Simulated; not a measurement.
# ZrN, PBE: a self-consistent calculation at fixed positions

Program: an electronic-structure code (development build), plane waves with its own PAW datasets. The cell is strained, with displaced atoms. It was generated, and needn't be a real material.

## Input

Lengths are in Å, energies in eV and positions fractional. Keys for the starting density, mixing and convergence are left out.

```yaml
crystal:
  lattice:
    - [0.008771, 2.247925, 2.251536]
    - [2.275258, 0.002894, 2.257413]
    - [2.277723, 2.256267, 0.000429]
  atoms:
    - { symbol: Zr, position: [0.042068, 0.953062, 0.030887] }
    - { symbol: "N", position: [0.47826, 0.571639, 0.52772] }
kpoints:
  mp_grid: { grid: [7, 7, 7], shift: [0.0, 0.5, 0.5] }
magnetization:
  spin_polarized: false
scf:
  occupations: { method: fermi_dirac }
  lower_state_search: "off"
hamiltonian:
  pseudopotentials: { kind: paw }
  xc: pbe
basis:
  ecutwfc: 420
```

## Result

- Free energy: -4570.6442 eV per cell, -2285.3221 eV per atom (its zero depends on the PAW datasets)
- Energy extrapolated to zero smearing: -4570.6329 eV per cell
- Valence electrons: 17
- k-points at the start of the run: 172
- Spin: not polarised

Electrons near each atom are the smooth valence density's integral over a sphere (radii in Å: Zr 1.40, N 1.02). The spheres may overlap, only waves up to 11 Å⁻¹ are summed, and the values aren't ionic charges.

| Atom | Electrons |
|---|---|
| Zr 1 | 10.64 |
| N 2 | 5.10 |

Long-wave Fourier components of the smooth valence density, as its integral over the cell times exp(-iG·r), in electrons:

| h k l | d, Å | Re | Im |
|---|---|---|---|
| 1 1 1 | 2.613 | 2.24 | 0.63 |
| 0 0 1 | 2.612 | 1.89 | -0.44 |
| 0 1 0 | 2.609 | 2.05 | 2.80 |
| 1 0 0 | 2.600 | 1.79 | -1.73 |
| 0 1 1 | 2.272 | 6.11 | -1.11 |
| 1 1 0 | 2.254 | 6.40 | -0.67 |
| 1 0 1 | 2.251 | 6.11 | -1.84 |
| 1 1 2 | 1.603 | 2.63 | -1.40 |
| 1 2 1 | 1.603 | 2.49 | -0.84 |
| 1 0 -1 | 1.598 | 2.93 | 0.28 |
| 1 -1 0 | 1.595 | 2.52 | -0.18 |
| 0 1 -1 | 1.595 | 2.77 | 0.45 |
| 2 1 1 | 1.591 | 2.75 | -1.15 |
| 1 2 2 | 1.371 | 0.65 | 0.60 |

This state isn't known to be the ground state.
